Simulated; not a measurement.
# F6CdSn, PBE: a self-consistent calculation at fixed positions

Program: an electronic-structure code (development build), plane waves with its own PAW datasets. The cell is a slab in vacuum. It was generated, and needn't be a real material.

## Input

Lengths are in Å, energies in eV and positions fractional. Keys for the starting density, mixing and convergence are left out.

```yaml
crystal:
  lattice:
    - [5.45032, 0.0, 0.0]
    - [0.116133, -5.425977, 0.0]
    - [0.0, 0.0, 11.438971]
  atoms:
    - { symbol: F, position: [0.109619, 0.017015, 0.206424] }
    - { symbol: F, position: [0.631514, 0.928674, 0.260742] }
    - { symbol: F, position: [0.720485, 0.19993, 0.044838] }
    - { symbol: F, position: [0.555489, 0.686532, 0.023912] }
    - { symbol: F, position: [0.529944, 0.397032, 0.308424] }
    - { symbol: F, position: [0.924931, 0.550936, 0.166035] }
    - { symbol: Cd, position: [0.342921, 0.331997, 0.121542] }
    - { symbol: Sn, position: [0.807505, 0.832893, 0.108054] }
kpoints:
  mp_grid: { grid: [4, 4, 1], shift: [0.0, 0.0, 0.0] }
magnetization:
  spin_polarized: false
scf:
  occupations: { method: fermi_dirac }
  lower_state_search: "off"
hamiltonian:
  pseudopotentials: { kind: paw }
  xc: pbe
basis:
  ecutwfc: 420
```

## Result

- Free energy: -19125.3364 eV per cell, -2390.6670 eV per atom (its zero depends on the PAW datasets)
- Energy extrapolated to zero smearing: -19125.2831 eV per cell
- Valence electrons: 76
- k-points at the start of the run: 10
- Spin: not polarised

Electrons near each atom are the smooth valence density's integral over a sphere (radii in Å: F 0.96, Cd 1.40, Sn 1.40). The spheres may overlap, only waves up to 11 Å⁻¹ are summed, and the values aren't ionic charges.

| Atom | Electrons |
|---|---|
| F 1 | 6.58 |
| F 2 | 6.62 |
| F 3 | 6.63 |
| F 4 | 6.74 |
| F 5 | 6.49 |
| F 6 | 6.77 |
| Cd 7 | 18.32 |
| Sn 8 | 12.89 |

Long-wave Fourier components of the smooth valence density, as its integral over the cell times exp(-iG·r), in electrons:

| h k l | d, Å | Re | Im |
|---|---|---|---|
| 0 0 1 | 11.439 | 39.6 | -50.7 |
| 0 0 2 | 5.720 | -5.50 | -37.6 |
| 1 0 0 | 5.449 | -13.1 | 9.81 |
| 0 1 0 | 5.426 | -2.41 | -5.33 |
| 1 0 1 | 4.919 | -0.88 | 11.5 |
| 1 0 -1 | 4.919 | -7.31 | -0.08 |
| 0 1 1 | 4.902 | -7.00 | -1.08 |
| 0 1 -1 | 4.902 | 2.60 | -1.53 |
| 1 0 2 | 3.945 | -5.52 | 0.75 |
| 1 0 -2 | 3.945 | -3.01 | 9.47 |
| 0 1 2 | 3.936 | -7.47 | 3.20 |
| 0 1 -2 | 3.936 | -0.91 | -0.59 |
| 1 1 0 | 3.887 | -9.20 | 17.4 |
| 0 0 3 | 3.813 | -8.72 | -14.4 |

This state isn't known to be the ground state.
